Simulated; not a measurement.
# Pd2In2, r2SCAN: a self-consistent calculation at fixed positions

Program: an electronic-structure code (development build), plane waves with its own PAW datasets. The cell is a known structure type with other elements put in, at an estimated volume. It was generated, and needn't be a real material.

## Input

Lengths are in Å, energies in eV and positions fractional. Keys for the starting density, mixing and convergence are left out.

```yaml
crystal:
  lattice:
    - [1.93192179, 3.34618564, 0.0]
    - [-1.93192179, 3.34618564, 0.0]
    - [0.0, 0.0, 5.11858155]
  atoms:
    - { symbol: Pd, position: [0.0, 0.0, 0.0] }
    - { symbol: Pd, position: [0.0, 0.0, 0.5] }
    - { symbol: In, position: [0.3333, 0.3334, 0.25] }
    - { symbol: In, position: [0.6666, 0.6667, 0.75] }
kpoints:
  mp_grid: { grid: [5, 5, 4], shift: [0.0, 0.0, 0.0] }
magnetization:
  spin_polarized: false
scf:
  occupations: { method: gaussian, width: 0.0635 }
  lower_state_search: "off"
hamiltonian:
  pseudopotentials: { kind: paw }
  xc: r2scan
basis:
  ecutwfc: 500
```

## Result

- Free energy: -25195.7373 eV per cell, -6298.9343 eV per atom (its zero depends on the PAW datasets)
- Energy extrapolated to zero smearing: -25195.7360 eV per cell
- Valence electrons: 62
- k-points at the start of the run: 27
- Spin: not polarised

Electrons near each atom are the smooth valence density's integral over a sphere (radii in Å: Pd 1.40, In 1.40). The spheres may overlap, only waves up to 11 Å⁻¹ are summed, and the values aren't ionic charges.

| Atom | Electrons |
|---|---|
| Pd 1 | 17.88 |
| Pd 2 | 17.88 |
| In 3 | 11.85 |
| In 4 | 11.85 |

Long-wave Fourier components of the smooth valence density, as its integral over the cell times exp(-iG·r), in electrons:

| h k l | d, Å | Re | Im |
|---|---|---|---|
| 0 1 0 | 3.346 | 17.1 | 0.00 |
| 1 0 0 | 3.346 | 17.1 | 0.00 |
| 1 1 0 | 3.346 | 17.1 | 0.00 |
| 0 1 1 | 2.801 | -12.3 | 0.00 |
| 0 1 -1 | 2.801 | 12.3 | 0.00 |
| 1 0 1 | 2.801 | -12.3 | 0.00 |
| 1 0 -1 | 2.801 | 12.3 | 0.00 |
| 1 1 1 | 2.801 | 12.3 | 0.00 |
| 1 1 -1 | 2.801 | -12.3 | 0.00 |
| 0 0 2 | 2.559 | 7.18 | 0.00 |
| 0 1 2 | 2.033 | 20.0 | 0.00 |
| 0 1 -2 | 2.033 | 20.0 | 0.00 |
| 1 0 2 | 2.033 | 20.0 | 0.00 |
| 1 0 -2 | 2.033 | 20.0 | 0.00 |

This state isn't known to be the ground state.
